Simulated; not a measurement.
# O8Re2Bi2, PBE: a self-consistent calculation at fixed positions

Program: an electronic-structure code (development build), plane waves with its own PAW datasets. The cell matches entry 1522924 of the Crystallography Open Database, at 1.027 times its volume per atom.

## Input

Lengths are in Å, energies in eV and positions fractional. Keys for the starting density, mixing and convergence are left out.

```yaml
crystal:
  lattice:
    - [3.872878, 0.0, 0.0]
    - [1.936439, -7.522806, 0.0]
    - [0.0, 0.0, -5.582836]
  atoms:
    - { symbol: O, position: [0.188, 0.624, 0.515] }
    - { symbol: O, position: [0.812, 0.376, 0.015] }
    - { symbol: O, position: [0.812, 0.376, 0.485] }
    - { symbol: O, position: [0.188, 0.624, 0.985] }
    - { symbol: Re, position: [0.0839, 0.8322, 0.75] }
    - { symbol: Re, position: [0.9161, 0.1678, 0.25] }
    - { symbol: Bi, position: [0.312, 0.376, 0.75] }
    - { symbol: Bi, position: [0.688, 0.624, 0.25] }
    - { symbol: O, position: [0.591, 0.818, 0.75] }
    - { symbol: O, position: [0.409, 0.182, 0.25] }
    - { symbol: O, position: [0.0, 0.0, 0.0] }
    - { symbol: O, position: [0.0, 0.0, 0.5] }
kpoints:
  mp_grid: { grid: [5, 3, 3], shift: [0.0, 0.0, 0.0] }
magnetization:
  spin_polarized: false
scf:
  occupations: { method: fermi_dirac, width: 0.0345 }
  lower_state_search: "off"
hamiltonian:
  pseudopotentials: { kind: paw }
  xc: pbe
basis:
  ecutwfc: 420
```

## Result

- Free energy: -51066.4781 eV per cell, -4255.5398 eV per atom (its zero depends on the PAW datasets)
- Energy extrapolated to zero smearing: -51066.4681 eV per cell
- Valence electrons: 108
- k-points at the start of the run: 16
- Spin: not polarised

Electrons near each atom are the smooth valence density's integral over a sphere (radii in Å: O 0.95, Re 1.40, Bi 1.40). The spheres may overlap, only waves up to 11 Å⁻¹ are summed, and the values aren't ionic charges.

| Atom | Electrons |
|---|---|
| O 1 | 5.70 |
| O 2 | 5.70 |
| O 3 | 5.70 |
| O 4 | 5.70 |
| Re 5 | 14.46 |
| Re 6 | 14.46 |
| Bi 7 | 12.61 |
| Bi 8 | 12.61 |
| O 9 | 5.75 |
| O 10 | 5.75 |
| O 11 | 5.78 |
| O 12 | 5.78 |

Long-wave Fourier components of the smooth valence density, as its integral over the cell times exp(-iG·r), in electrons:

| h k l | d, Å | Re | Im |
|---|---|---|---|
| 0 1 0 | 7.523 | -5.68 | 0.00 |
| 0 1 1 | 4.483 | -15.0 | 0.00 |
| 0 1 -1 | 4.483 | 15.0 | 0.00 |
| 0 2 0 | 3.761 | -6.15 | 0.00 |
| 1 0 0 | 3.751 | 18.8 | 0.00 |
| 1 1 0 | 3.751 | 18.8 | 0.00 |
| 0 2 1 | 3.119 | -35.8 | 0.00 |
| 0 2 -1 | 3.119 | 35.8 | 0.00 |
| 1 0 1 | 3.113 | 20.1 | 0.00 |
| 1 0 -1 | 3.113 | -20.1 | 0.00 |
| 1 1 1 | 3.113 | -20.1 | 0.00 |
| 1 1 -1 | 3.113 | 20.1 | 0.00 |
| 1 2 0 | 3.065 | 8.13 | 0.00 |
| 1 -1 0 | 3.065 | 8.13 | 0.00 |

This state isn't known to be the ground state.
